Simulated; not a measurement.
# SbNaF6, r2SCAN: a self-consistent calculation at fixed positions

Program: an electronic-structure code (development build), plane waves with its own PAW datasets. The cell matches entry 2101697 of the Crystallography Open Database, at 1.045 times its volume per atom.

## Input

Lengths are in Å, energies in eV and positions fractional. Keys for the starting density, mixing and convergence are left out.

```yaml
crystal:
  lattice:
    - [0.0, 4.159711, 4.159711]
    - [4.159711, 0.0, 4.159711]
    - [4.159711, 4.159711, 0.0]
  atoms:
    - { symbol: Sb, position: [0.0, 0.0, 0.0] }
    - { symbol: Na, position: [0.5, 0.5, 0.5] }
    - { symbol: F, position: [0.774, 0.226, 0.226] }
    - { symbol: F, position: [0.226, 0.774, 0.226] }
    - { symbol: F, position: [0.226, 0.774, 0.774] }
    - { symbol: F, position: [0.774, 0.226, 0.774] }
    - { symbol: F, position: [0.226, 0.226, 0.774] }
    - { symbol: F, position: [0.774, 0.774, 0.226] }
kpoints:
  mp_grid: { grid: [4, 4, 4], shift: [0.0, 0.0, 0.0] }
magnetization:
  spin_polarized: false
scf:
  occupations: { method: fermi_dirac }
  lower_state_search: "off"
hamiltonian:
  pseudopotentials: { kind: paw }
  xc: r2scan
basis:
  ecutwfc: 500
```

## Result

- Free energy: -12850.6493 eV per cell, -1606.3312 eV per atom (its zero depends on the PAW datasets)
- Energy extrapolated to zero smearing: -12850.6493 eV per cell
- Valence electrons: 66
- k-points at the start of the run: 8
- Spin: not polarised

Electrons near each atom are the smooth valence density's integral over a sphere (radii in Å: Sb 1.40, Na 1.40, F 0.96). The spheres may overlap, only waves up to 11 Å⁻¹ are summed, and the values aren't ionic charges.

| Atom | Electrons |
|---|---|
| Sb 1 | 14.44 |
| Na 2 | 8.35 |
| F 3 | 6.79 |
| F 4 | 6.79 |
| F 5 | 6.79 |
| F 6 | 6.79 |
| F 7 | 6.79 |
| F 8 | 6.79 |

Long-wave Fourier components of the smooth valence density, as its integral over the cell times exp(-iG·r), in electrons:

| h k l | d, Å | Re | Im |
|---|---|---|---|
| 0 0 1 | 4.803 | 9.44 | 0.00 |
| 0 1 0 | 4.803 | 9.44 | 0.00 |
| 1 0 0 | 4.803 | 9.44 | 0.00 |
| 1 1 1 | 4.803 | 9.44 | 0.00 |
| 0 1 1 | 4.160 | 30.9 | 0.00 |
| 1 0 1 | 4.160 | 30.9 | 0.00 |
| 1 1 0 | 4.160 | 30.9 | 0.00 |
| 0 1 -1 | 2.941 | 5.19 | 0.00 |
| 1 0 -1 | 2.941 | 5.19 | 0.00 |
| 1 1 2 | 2.941 | 5.19 | 0.00 |
| 1 -1 0 | 2.941 | 5.19 | 0.00 |
| 1 2 1 | 2.941 | 5.19 | 0.00 |
| 2 1 1 | 2.941 | 5.19 | 0.00 |
| 0 0 2 | 2.402 | -14.0 | 0.00 |

This state isn't known to be the ground state.
